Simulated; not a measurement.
# Ge4As8, PBE: a self-consistent calculation at fixed positions

Program: an electronic-structure code (development build), plane waves with its own PAW datasets. The cell is a known structure type with other elements put in, then strained and with its atoms displaced. It was generated, and needn't be a real material.

## Input

Lengths are in Å, energies in eV and positions fractional. Keys for the starting density, mixing and convergence are left out.

```yaml
crystal:
  lattice:
    - [5.978334, -0.023969, -0.031129]
    - [-0.023969, 6.253221, -0.054872]
    - [-0.031129, -0.054872, 6.211441]
  atoms:
    - { symbol: Ge, position: [0.99629, 0.994094, 0.03122] }
    - { symbol: Ge, position: [0.410626, 0.995215, 0.483248] }
    - { symbol: Ge, position: [0.479889, 0.446951, 0.028114] }
    - { symbol: Ge, position: [0.025831, 0.474164, 0.521047] }
    - { symbol: As, position: [0.366328, 0.379863, 0.391617] }
    - { symbol: As, position: [0.14461, 0.600934, 0.88185] }
    - { symbol: As, position: [0.856984, 0.092993, 0.625469] }
    - { symbol: As, position: [0.609892, 0.913271, 0.140144] }
    - { symbol: As, position: [0.635883, 0.600266, 0.592377] }
    - { symbol: As, position: [0.869135, 0.403085, 0.188054] }
    - { symbol: As, position: [0.143966, 0.888823, 0.37154] }
    - { symbol: As, position: [0.370713, 0.145323, 0.875626] }
kpoints:
  mp_grid: { grid: [3, 3, 3], shift: [0.0, 0.0, 0.0] }
magnetization:
  spin_polarized: false
scf:
  occupations: { method: fermi_dirac }
  lower_state_search: "off"
hamiltonian:
  pseudopotentials: { kind: paw }
  xc: pbe
basis:
  ecutwfc: 420
```

## Result

- Free energy: -56020.2708 eV per cell, -4668.3559 eV per atom (its zero depends on the PAW datasets)
- Energy extrapolated to zero smearing: -56020.1837 eV per cell
- Valence electrons: 176
- k-points at the start of the run: 14
- Spin: not polarised

Electrons near each atom are the smooth valence density's integral over a sphere (radii in Å: Ge 1.40, As 1.40). The spheres may overlap, only waves up to 11 Å⁻¹ are summed, and the values aren't ionic charges.

| Atom | Electrons |
|---|---|
| Ge 1 | 13.00 |
| Ge 2 | 13.98 |
| Ge 3 | 13.29 |
| Ge 4 | 13.36 |
| As 5 | 14.36 |
| As 6 | 14.03 |
| As 7 | 13.82 |
| As 8 | 14.01 |
| As 9 | 13.98 |
| As 10 | 14.05 |
| As 11 | 14.89 |
| As 12 | 14.25 |

Long-wave Fourier components of the smooth valence density, as its integral over the cell times exp(-iG·r), in electrons:

| h k l | d, Å | Re | Im |
|---|---|---|---|
| 0 1 0 | 6.252 | -0.43 | -8.72 |
| 0 0 1 | 6.210 | -7.59 | -9.82 |
| 1 0 0 | 5.978 | -1.46 | -11.8 |
| 0 1 -1 | 4.446 | 1.49 | 0.45 |
| 0 1 1 | 4.368 | 4.02 | -4.69 |
| 1 -1 0 | 4.338 | 0.85 | -6.14 |
| 1 0 -1 | 4.329 | -4.23 | -0.67 |
| 1 1 0 | 4.304 | -1.18 | 3.71 |
| 1 0 1 | 4.285 | -0.40 | 2.64 |
| 1 1 -1 | 3.570 | 15.4 | 18.6 |
| 1 -1 1 | 3.564 | 4.52 | 3.72 |
| 1 -1 -1 | 3.549 | 12.0 | -1.37 |
| 1 1 1 | 3.505 | -0.31 | 14.6 |
| 0 2 0 | 3.126 | 55.1 | 10.7 |

This state isn't known to be the ground state.
